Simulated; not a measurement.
# Y2, PBE: a self-consistent calculation at fixed positions

Program: an electronic-structure code (development build), plane waves with its own PAW datasets. The system is an isolated atom, molecule or cluster in a periodic box.

## Input

Lengths are in Å, energies in eV and positions fractional. Keys for the starting density, mixing and convergence are left out.

```yaml
crystal:
  lattice:
    - [10.366534, 0.0, 0.0]
    - [0.0, 9.390293, 0.0]
    - [0.0, 0.0, 8.229691]
  atoms:
    - { symbol: "Y", position: [0.924619, 0.878775, 0.371738] }
    - { symbol: "Y", position: [0.693597, 0.594148, 0.531925] }
kpoints:
  mp_grid: { grid: [1, 1, 1], shift: [0.0, 0.0, 0.0] }
magnetization:
  spin_polarized: false
scf:
  occupations: { method: fermi_dirac }
  lower_state_search: "off"
hamiltonian:
  pseudopotentials: { kind: paw }
  xc: pbe
basis:
  ecutwfc: 420
```

## Result

- Free energy: -7689.8411 eV per cell, -3844.9205 eV per atom (its zero depends on the PAW datasets)
- Energy extrapolated to zero smearing: -7689.6177 eV per cell
- Valence electrons: 22
- k-points at the start of the run: 1
- Spin: not polarised

Electrons near each atom are the smooth valence density's integral over a sphere (radii in Å: Y 1.40). The spheres may overlap, only waves up to 11 Å⁻¹ are summed, and the values aren't ionic charges.

| Atom | Electrons |
|---|---|
| Y 1 | 8.65 |
| Y 2 | 8.65 |

Long-wave Fourier components of the smooth valence density, as its integral over the cell times exp(-iG·r), in electrons:

| h k l | d, Å | Re | Im |
|---|---|---|---|
| 1 0 0 | 10.367 | 5.46 | 14.0 |
| 0 1 0 | 9.390 | -1.06 | 12.4 |
| 0 0 1 | 8.230 | -16.0 | -4.98 |
| 1 1 0 | 6.960 | 0.66 | -0.19 |
| 1 -1 0 | 6.960 | 16.1 | -7.92 |
| 1 0 1 | 6.446 | -1.18 | -17.2 |
| 1 0 -1 | 6.446 | -3.78 | -4.73 |
| 0 1 1 | 6.189 | 6.08 | -14.9 |
| 0 1 -1 | 6.189 | -0.69 | -3.12 |
| 1 1 1 | 5.314 | 7.23 | 0.12 |
| 1 1 -1 | 5.314 | -6.76 | 4.52 |
| 1 -1 1 | 5.314 | -12.6 | 1.95 |
| 1 -1 -1 | 5.314 | -11.1 | 10.6 |
| 2 0 0 | 5.183 | -1.48 | 1.36 |

This state isn't known to be the ground state.
